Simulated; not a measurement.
# AgLu, r2SCAN: a self-consistent calculation at fixed positions

Program: an electronic-structure code (development build), plane waves with its own PAW datasets. The cell is a known structure type with other elements put in, at an estimated volume, with no exact symmetry. It was generated, and needn't be a real material.

## Input

Lengths are in Å, energies in eV and positions fractional. Keys for the starting density, mixing and convergence are left out.

```yaml
crystal:
  lattice:
    - [3.64911592, 0.02579108, 0.03403117]
    - [0.02579108, 3.62492807, 0.05283609]
    - [0.03403117, 0.05283609, 3.67223992]
  atoms:
    - { symbol: Ag, position: [0.42694, 0.545393, 0.583507] }
    - { symbol: Lu, position: [0.944785, 0.949913, 0.929266] }
kpoints:
  mp_grid: { grid: [5, 5, 5], shift: [0.5, 0.0, 0.5] }
magnetization:
  spin_polarized: false
scf:
  occupations: { method: cold, width: 0.0107 }
  lower_state_search: "off"
hamiltonian:
  pseudopotentials: { kind: paw }
  xc: r2scan
basis:
  ecutwfc: 500
```

## Result

- Free energy: -22347.6394 eV per cell, -11173.8197 eV per atom (its zero depends on the PAW datasets)
- Energy extrapolated to zero smearing: -22347.6394 eV per cell
- Valence electrons: 44
- k-points at the start of the run: 63
- Spin: not polarised

Electrons near each atom are the smooth valence density's integral over a sphere (radii in Å: Ag 1.40, Lu 1.40). The spheres may overlap, only waves up to 11 Å⁻¹ are summed, and the values aren't ionic charges.

| Atom | Electrons |
|---|---|
| Ag 1 | 18.22 |
| Lu 2 | 22.82 |

Long-wave Fourier components of the smooth valence density, as its integral over the cell times exp(-iG·r), in electrons:

| h k l | d, Å | Re | Im |
|---|---|---|---|
| 0 0 1 | 3.671 | 4.73 | 15.4 |
| 1 0 0 | 3.648 | 4.97 | 0.08 |
| 0 1 0 | 3.623 | 4.25 | 9.89 |
| 0 1 1 | 2.617 | 19.1 | 2.66 |
| 1 0 1 | 2.612 | 22.2 | 10.4 |
| 1 1 0 | 2.589 | 23.3 | 11.5 |
| 1 0 -1 | 2.564 | 21.5 | 7.68 |
| 1 -1 0 | 2.553 | 23.5 | 7.95 |
| 0 1 -1 | 2.542 | 25.9 | 0.60 |
| 1 1 1 | 2.150 | -2.40 | 15.3 |
| 1 -1 -1 | 2.103 | 9.61 | -13.7 |
| 1 -1 1 | 2.089 | 3.19 | 4.15 |
| 1 1 -1 | 2.083 | 6.19 | -2.77 |
| 0 0 2 | 1.835 | 10.8 | 2.52 |

This state isn't known to be the ground state.
